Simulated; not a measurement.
# Cu2Al2S4, PBE: a self-consistent calculation at fixed positions

Program: an electronic-structure code (development build), plane waves with its own PAW datasets. The cell is strained, with displaced atoms. It was generated, and needn't be a real material.

## Input

Lengths are in Å, energies in eV and positions fractional. Keys for the starting density, mixing and convergence are left out.

```yaml
crystal:
  lattice:
    - [-0.171436, 5.222682, 0.135249]
    - [5.42573, -0.171436, 0.098264]
    - [2.530939, 2.393204, -5.154061]
  atoms:
    - { symbol: Cu, position: [0.021416, 0.040982, 0.021536], spin: 1, spin_axis: [-0.51011, 0.71637, 0.47603] }
    - { symbol: Cu, position: [0.692631, 0.204965, 0.475891], spin: 1, spin_axis: [0.71389, -0.17341, 0.67845] }
    - { symbol: Al, position: [0.536059, 0.538311, 0.000445] }
    - { symbol: Al, position: [0.244998, 0.778512, 0.505827] }
    - { symbol: S, position: [0.447337, 0.446887, 0.708409] }
    - { symbol: S, position: [0.688834, 0.155966, 0.194823] }
    - { symbol: S, position: [0.89948, 0.863749, 0.735036] }
    - { symbol: S, position: [0.106335, 0.656258, 0.234452] }
kpoints:
  mp_grid: { grid: [4, 4, 4], shift: [0.0, 0.5, 0.0] }
magnetization:
  noncollinear: true
  spin_orbit: false
scf:
  occupations: { method: fermi_dirac }
hamiltonian:
  pseudopotentials: { kind: paw }
  xc: pbe
basis:
  ecutwfc: 420
```

## Result

- Free energy: -17937.3652 eV per cell, -2242.1706 eV per atom (its zero depends on the PAW datasets)
- Energy extrapolated to zero smearing: -17937.3651 eV per cell
- Valence electrons: 68
- k-points at the start of the run: 32
- Spin: spinor wavefunctions, with every site's spin moment under 0.01 μB

Electrons near each atom are the smooth valence density's integral over a sphere (radii in Å: Cu 1.40, Al 1.40, S 1.32). The spheres may overlap, only waves up to 11 Å⁻¹ are summed, and the values aren't ionic charges.

| Atom | Electrons |
|---|---|
| Cu 1 | 19.00 |
| Cu 2 | 19.02 |
| Al 3 | 2.45 |
| Al 4 | 2.42 |
| S 5 | 5.49 |
| S 6 | 6.18 |
| S 7 | 5.64 |
| S 8 | 5.44 |

Long-wave Fourier components of the smooth valence density, as the integral over the cell of the density times exp(-iG·r), in electrons:

| h k l | d, Å | Re | Im |
|---|---|---|---|
| 0 0 1 | 5.263 | 0.45 | -4.75 |
| 0 1 0 | 4.893 | 18.7 | -16.8 |
| 1 0 0 | 4.770 | 10.6 | 14.9 |
| 0 1 1 | 4.740 | 6.46 | 5.86 |
| 1 0 1 | 4.574 | 23.4 | -18.5 |
| 1 -1 0 | 3.884 | 0.12 | -0.71 |
| 1 1 1 | 3.636 | 3.13 | -18.1 |
| 1 -1 -1 | 3.142 | 27.6 | -8.08 |
| 1 -1 1 | 3.108 | 28.3 | 14.3 |
| 1 1 0 | 3.084 | 30.5 | 12.5 |
| 0 1 -1 | 2.998 | 14.1 | 12.5 |
| 1 0 -1 | 2.984 | 17.4 | -11.6 |
| 1 1 2 | 2.907 | 20.1 | -7.15 |
| 0 1 2 | 2.893 | 19.8 | -20.1 |

This state isn't known to be the ground state.
